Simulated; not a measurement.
# TmGa2Co3, r2SCAN +U: a self-consistent calculation at fixed positions

Program: an electronic-structure code (development build), plane waves with its own PAW datasets. The cell is a known structure type with other elements put in, at an estimated volume. It was generated, and needn't be a real material.

## Input

Lengths are in Å, energies in eV and positions fractional. Keys for the starting density, mixing and convergence are left out.

```yaml
crystal:
  lattice:
    - [2.78478423, 4.82338433, 0.0]
    - [-2.78478423, 4.82338433, 0.0]
    - [0.0, 0.0, 3.36896994]
  atoms:
    - { symbol: Tm, position: [0.0, 0.0, 0.0] }
    - { symbol: Ga, position: [0.3333, 0.3334, 0.0] }
    - { symbol: Ga, position: [0.6666, 0.6667, 0.0] }
    - { symbol: Co, position: [0.5, 0.5, 0.5] }
    - { symbol: Co, position: [0.5, 0.0, 0.5] }
    - { symbol: Co, position: [0.0, 0.5, 0.5] }
kpoints:
  mp_grid: { grid: [4, 4, 5], shift: [0.0, 0.0, 0.5] }
magnetization:
  spin_polarized: true
scf:
  occupations: { method: fermi_dirac }
hamiltonian:
  pseudopotentials: { kind: paw }
  xc: r2scan
  hubbard:
    projectors: all-electron-ortho-atomic
    sites:
      - { species: Co, l: d, u_eff: 2.77 }
      - { species: Tm, l: f, u_eff: 6.73 }
basis:
  ecutwfc: 500
```

## Result

- Free energy: -35894.4576 eV per cell, -5982.4096 eV per atom (its zero depends on the PAW datasets)
- Energy extrapolated to zero smearing: -35894.4169 eV per cell
- Valence electrons: 100
- k-points at the start of the run: 42 (the crystal's symmetry wasn't imposed)
- Spin: collinear
- Total spin moment of the cell: about 0.6 μB

Electrons near each atom are the smooth valence density's integral over a sphere (radii in Å: Tm 1.40, Ga 1.40, Co 1.39). The spheres may overlap, only waves up to 11 Å⁻¹ are summed, and the values aren't ionic charges. The spin moments are the program's own, from other spheres that don't overlap.

| Atom | Electrons | Spin moment, μB |
|---|---|---|
| Tm 1 | 20.56 | 2.15 |
| Ga 2 | 12.70 | 0.01 |
| Ga 3 | 12.70 | 0.01 |
| Co 4 | 16.82 | -1.72 |
| Co 5 | 16.80 | -1.77 |
| Co 6 | 16.82 | 1.72 |

Long-wave Fourier components of the smooth valence density, as its integral over the cell times exp(-iG·r), in electrons:

| h k l | d, Å | Re | Im |
|---|---|---|---|
| 0 1 0 | 4.823 | -6.88 | 0.00 |
| 1 0 0 | 4.823 | -6.85 | 0.00 |
| 1 1 0 | 4.823 | -6.84 | 0.00 |
| 0 0 1 | 3.369 | -4.06 | 0.00 |
| 1 -1 0 | 2.785 | 20.1 | 0.01 |
| 1 2 0 | 2.785 | 20.1 | -0.01 |
| 2 1 0 | 2.785 | 20.1 | 0.01 |
| 0 1 1 | 2.762 | 18.1 | 0.00 |
| 0 1 -1 | 2.762 | 18.1 | 0.00 |
| 1 0 1 | 2.762 | 18.1 | 0.00 |
| 1 0 -1 | 2.762 | 18.0 | 0.00 |
| 1 1 1 | 2.762 | 18.1 | 0.00 |
| 1 1 -1 | 2.762 | 18.1 | 0.00 |
| 0 2 0 | 2.412 | 38.5 | 0.01 |

This state isn't known to be the ground state. An open f shell has many self-consistent states, and a run often ends in a higher one.
